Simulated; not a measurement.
# Pt2Si2Yb, HSE06: a self-consistent calculation at fixed positions

Program: an electronic-structure code (development build), plane waves with its own PAW datasets. The cell is strained, with displaced atoms. It was generated, and needn't be a real material.

## Input

Lengths are in Å, energies in eV and positions fractional. Keys for the starting density, mixing and convergence are left out.

```yaml
crystal:
  lattice:
    - [-0.00217, 4.001189, -0.009439]
    - [4.02354, -0.00217, -0.061273]
    - [2.084332, 2.010855, -4.884058]
  atoms:
    - { symbol: Pt, position: [0.787975, 0.234499, 0.482845] }
    - { symbol: Pt, position: [0.321513, 0.788782, 0.456872] }
    - { symbol: Si, position: [0.319064, 0.304116, 0.248789] }
    - { symbol: Si, position: [0.628587, 0.64617, 0.721227] }
    - { symbol: Yb, position: [0.0086, 0.033724, 0.017148] }
kpoints:
  mp_grid: { grid: [3, 3, 2], shift: [0, 0, 0] }
magnetization:
  spin_polarized: false
scf:
  occupations: { method: fermi_dirac }
hamiltonian:
  pseudopotentials: { kind: paw }
  xc: hse06
basis:
  ecutwfc: 420
```

## Result

The hybrid ran on the mesh above. Its free energy and density were then corrected to a 5×5×4 mesh, by adding the change that a PBE run showed between the two meshes.

- Free energy: -40117.3650 eV per cell, -8023.4730 eV per atom (its zero depends on the PAW datasets)
- Valence electrons: 68
- k-points at the start of the run: 10
- Spin: not polarised

Electrons near each atom are the smooth valence density's integral over a sphere (radii in Å: Pt 1.40, Si 1.40, Yb 1.40). The spheres may overlap, only waves up to 11 Å⁻¹ are summed, and the values aren't ionic charges.

| Atom | Electrons |
|---|---|
| Pt 1 | 17.77 |
| Pt 2 | 17.82 |
| Si 3 | 5.47 |
| Si 4 | 4.31 |
| Yb 5 | 22.31 |

Long-wave Fourier components of the smooth valence density, as its integral over the cell times exp(-iG·r), in electrons:

| h k l | d, Å | Re | Im |
|---|---|---|---|
| 0 0 1 | 4.847 | -8.91 | -7.79 |
| 0 1 1 | 3.756 | 12.4 | -6.90 |
| 1 0 1 | 3.705 | 16.2 | -3.78 |
| 1 0 0 | 3.692 | 13.9 | -0.43 |
| 0 1 0 | 3.676 | 20.8 | -4.48 |
| 1 -1 0 | 2.838 | -2.27 | 8.12 |
| 1 1 1 | 2.835 | -3.39 | -0.41 |
| 0 1 2 | 2.557 | 14.4 | -5.86 |
| 1 0 2 | 2.520 | 16.0 | -3.60 |
| 1 0 -1 | 2.508 | 18.4 | -0.79 |
| 0 1 -1 | 2.482 | 11.1 | -0.25 |
| 1 1 2 | 2.474 | 30.6 | -7.30 |
| 1 -1 -1 | 2.469 | 29.7 | -4.05 |
| 1 -1 1 | 2.430 | 31.0 | -0.74 |

This state isn't known to be the ground state.
